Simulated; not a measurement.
# Ag2Be4, PBE: a self-consistent calculation at fixed positions

Program: an electronic-structure code (development build), plane waves with its own PAW datasets. The cell is strained, with displaced atoms. It was generated, and needn't be a real material.

## Input

Lengths are in Å, energies in eV and positions fractional. Keys for the starting density, mixing and convergence are left out.

```yaml
crystal:
  lattice:
    - [0.005161, 3.098721, 3.04927]
    - [3.07787, 0.019525, 3.034905]
    - [3.102542, 3.109029, -0.005147]
  atoms:
    - { symbol: Ag, position: [0.012227, 0.979416, 0.9932] }
    - { symbol: Ag, position: [0.217244, 0.240745, 0.246516] }
    - { symbol: Be, position: [0.631414, 0.648181, 0.6194] }
    - { symbol: Be, position: [0.109672, 0.650347, 0.613759] }
    - { symbol: Be, position: [0.624031, 0.639833, 0.139615] }
    - { symbol: Be, position: [0.611965, 0.128153, 0.654941] }
kpoints:
  mp_grid: { grid: [5, 5, 5], shift: [0.0, 0.0, 0.0] }
magnetization:
  spin_polarized: false
scf:
  occupations: { method: fermi_dirac }
  lower_state_search: "off"
hamiltonian:
  pseudopotentials: { kind: paw }
  xc: pbe
basis:
  ecutwfc: 420
```

## Result

- Free energy: -15551.1828 eV per cell, -2591.8638 eV per atom (its zero depends on the PAW datasets)
- Energy extrapolated to zero smearing: -15551.1597 eV per cell
- Valence electrons: 46
- k-points at the start of the run: 63
- Spin: not polarised

Electrons near each atom are the smooth valence density's integral over a sphere (radii in Å: Ag 1.40, Be 1.31). The spheres may overlap, only waves up to 11 Å⁻¹ are summed, and the values aren't ionic charges.

| Atom | Electrons |
|---|---|
| Ag 1 | 18.58 |
| Ag 2 | 18.58 |
| Be 3 | 2.41 |
| Be 4 | 2.47 |
| Be 5 | 2.46 |
| Be 6 | 2.45 |

Long-wave Fourier components of the smooth valence density, as its integral over the cell times exp(-iG·r), in electrons:

| h k l | d, Å | Re | Im |
|---|---|---|---|
| 0 0 1 | 3.566 | 13.1 | -12.2 |
| 1 1 1 | 3.558 | 8.63 | 13.6 |
| 1 0 0 | 3.551 | 15.6 | -13.5 |
| 0 1 0 | 3.529 | 13.7 | -10.6 |
| 1 0 1 | 3.094 | 0.17 | -3.36 |
| 0 1 1 | 3.087 | -0.02 | 1.16 |
| 1 1 0 | 3.045 | 0.22 | -2.64 |
| 1 1 2 | 2.196 | 18.3 | 4.16 |
| 1 -1 0 | 2.175 | 18.3 | -0.55 |
| 1 0 -1 | 2.175 | 18.3 | 0.59 |
| 2 1 1 | 2.173 | 17.5 | 4.51 |
| 0 1 -1 | 2.167 | 18.4 | 1.02 |
| 1 2 1 | 2.161 | 17.7 | 5.12 |
| 2 1 2 | 1.868 | 11.1 | -6.02 |

This state isn't known to be the ground state.
